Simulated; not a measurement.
# W2Na6S4, r2SCAN: a self-consistent calculation at fixed positions

Program: an electronic-structure code (development build), plane waves with its own PAW datasets. The cell is a known structure type with other elements put in, at an estimated volume. It was generated, and needn't be a real material.

## Input

Lengths are in Å, energies in eV and positions fractional. Keys for the starting density, mixing and convergence are left out.

```yaml
crystal:
  lattice:
    - [0.0, 0.0, 6.805072]
    - [6.295876, 0.0, 0.0]
    - [3.147938, 6.207556, -3.402536]
  atoms:
    - { symbol: W, position: [0.0, 0.0, 0.0] }
    - { symbol: W, position: [0.5, 0.0, 0.0] }
    - { symbol: Na, position: [0.25, 0.5, 0.0] }
    - { symbol: Na, position: [0.75, 0.5, 0.0] }
    - { symbol: S, position: [0.1303, 0.138, 0.2606] }
    - { symbol: S, position: [0.8697, 0.862, 0.7394] }
    - { symbol: S, position: [0.3697, 0.3986, 0.7394] }
    - { symbol: S, position: [0.6303, 0.6014, 0.2606] }
    - { symbol: Na, position: [0.4797, 0.7703, 0.4594] }
    - { symbol: Na, position: [0.0203, 0.2297, 0.5406] }
    - { symbol: Na, position: [0.5203, 0.2297, 0.5406] }
    - { symbol: Na, position: [0.9797, 0.7703, 0.4594] }
kpoints:
  mp_grid: { grid: [3, 3, 3], shift: [0.0, 0.0, 0.5] }
magnetization:
  spin_polarized: false
scf:
  occupations: { method: fermi_dirac, width: 0.0315 }
  lower_state_search: "off"
hamiltonian:
  pseudopotentials: { kind: paw }
  xc: r2scan
basis:
  ecutwfc: 500
```

## Result

- Free energy: -33352.6118 eV per cell, -2779.3843 eV per atom (its zero depends on the PAW datasets)
- Energy extrapolated to zero smearing: -33352.6088 eV per cell
- Valence electrons: 106
- k-points at the start of the run: 8
- Spin: not polarised

Electrons near each atom are the smooth valence density's integral over a sphere (radii in Å: W 1.40, Na 1.40, S 1.32). The spheres may overlap, only waves up to 11 Å⁻¹ are summed, and the values aren't ionic charges.

| Atom | Electrons |
|---|---|
| W 1 | 12.21 |
| W 2 | 12.21 |
| Na 3 | 8.32 |
| Na 4 | 8.32 |
| S 5 | 5.48 |
| S 6 | 5.48 |
| S 7 | 5.48 |
| S 8 | 5.48 |
| Na 9 | 8.35 |
| Na 10 | 8.35 |
| Na 11 | 8.35 |
| Na 12 | 8.35 |

Long-wave Fourier components of the smooth valence density, as its integral over the cell times exp(-iG·r), in electrons:

| h k l | d, Å | Re | Im |
|---|---|---|---|
| 0 0 1 | 6.208 | 7.27 | 0.00 |
| 0 1 0 | 5.615 | 9.53 | 0.00 |
| 0 1 1 | 5.615 | 9.53 | 0.00 |
| 1 1 1 | 3.707 | -14.0 | 0.00 |
| 1 1 -1 | 3.707 | 14.0 | 0.00 |
| 1 -1 0 | 3.707 | 14.0 | 0.00 |
| 1 -1 -2 | 3.707 | -14.0 | 0.00 |
| 0 1 -1 | 3.458 | -6.66 | 0.00 |
| 0 1 2 | 3.458 | -6.66 | 0.00 |
| 2 0 -1 | 3.402 | -12.5 | 0.00 |
| 0 2 1 | 3.148 | 44.7 | 0.00 |
| 0 0 2 | 3.104 | 40.7 | 0.00 |
| 2 0 0 | 2.984 | 26.0 | 0.00 |
| 2 0 -2 | 2.984 | 26.0 | 0.00 |

This state isn't known to be the ground state.
